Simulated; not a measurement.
# Ga2La, PBE: a self-consistent calculation at fixed positions

Program: an electronic-structure code (development build), plane waves with its own PAW datasets. The cell is a known structure type with other elements put in, then strained and with its atoms displaced. It was generated, and needn't be a real material.

## Input

Lengths are in Å, energies in eV and positions fractional. Keys for the starting density, mixing and convergence are left out.

```yaml
crystal:
  lattice:
    - [4.314545, 0.028436, -0.0203]
    - [-2.132646, 3.722748, -0.024285]
    - [-0.019504, -0.038202, 4.08493]
  atoms:
    - { symbol: Ga, position: [0.305302, 0.646709, 0.489948] }
    - { symbol: Ga, position: [0.663108, 0.303333, 0.498534] }
    - { symbol: La, position: [0.98455, 0.99489, 0.005387] }
kpoints:
  mp_grid: { grid: [5, 5, 5], shift: [0.5, 0.5, 0.5] }
magnetization:
  spin_polarized: false
scf:
  occupations: { method: fermi_dirac }
  lower_state_search: "off"
hamiltonian:
  pseudopotentials: { kind: paw }
  xc: pbe
basis:
  ecutwfc: 420
```

## Result

- Free energy: -13818.0040 eV per cell, -4606.0013 eV per atom (its zero depends on the PAW datasets)
- Energy extrapolated to zero smearing: -13817.9751 eV per cell
- Valence electrons: 37
- k-points at the start of the run: 63
- Spin: not polarised

Electrons near each atom are the smooth valence density's integral over a sphere (radii in Å: Ga 1.40, La 1.40). The spheres may overlap, only waves up to 11 Å⁻¹ are summed, and the values aren't ionic charges.

| Atom | Electrons |
|---|---|
| Ga 1 | 12.30 |
| Ga 2 | 12.30 |
| La 3 | 8.28 |

Long-wave Fourier components of the smooth valence density, as its integral over the cell times exp(-iG·r), in electrons:

| h k l | d, Å | Re | Im |
|---|---|---|---|
| 0 0 1 | 4.084 | -14.8 | -0.98 |
| 1 0 0 | 3.757 | -3.26 | -0.34 |
| 0 1 0 | 3.736 | -4.01 | -1.33 |
| 1 -1 0 | 3.715 | -6.53 | 1.05 |
| 1 0 -1 | 2.789 | 11.4 | 0.95 |
| 0 1 -1 | 2.783 | 11.2 | 1.17 |
| 1 -1 1 | 2.750 | 13.9 | -0.13 |
| 1 -1 -1 | 2.747 | 13.1 | -0.60 |
| 1 0 1 | 2.742 | 10.3 | 1.16 |
| 0 1 1 | 2.732 | 11.7 | 1.65 |
| 1 1 0 | 2.169 | 16.0 | 3.95 |
| 2 -1 0 | 2.157 | 16.2 | 0.90 |
| 1 -2 0 | 2.145 | 15.9 | -3.01 |
| 0 0 2 | 2.042 | 15.5 | 0.91 |

This state isn't known to be the ground state.
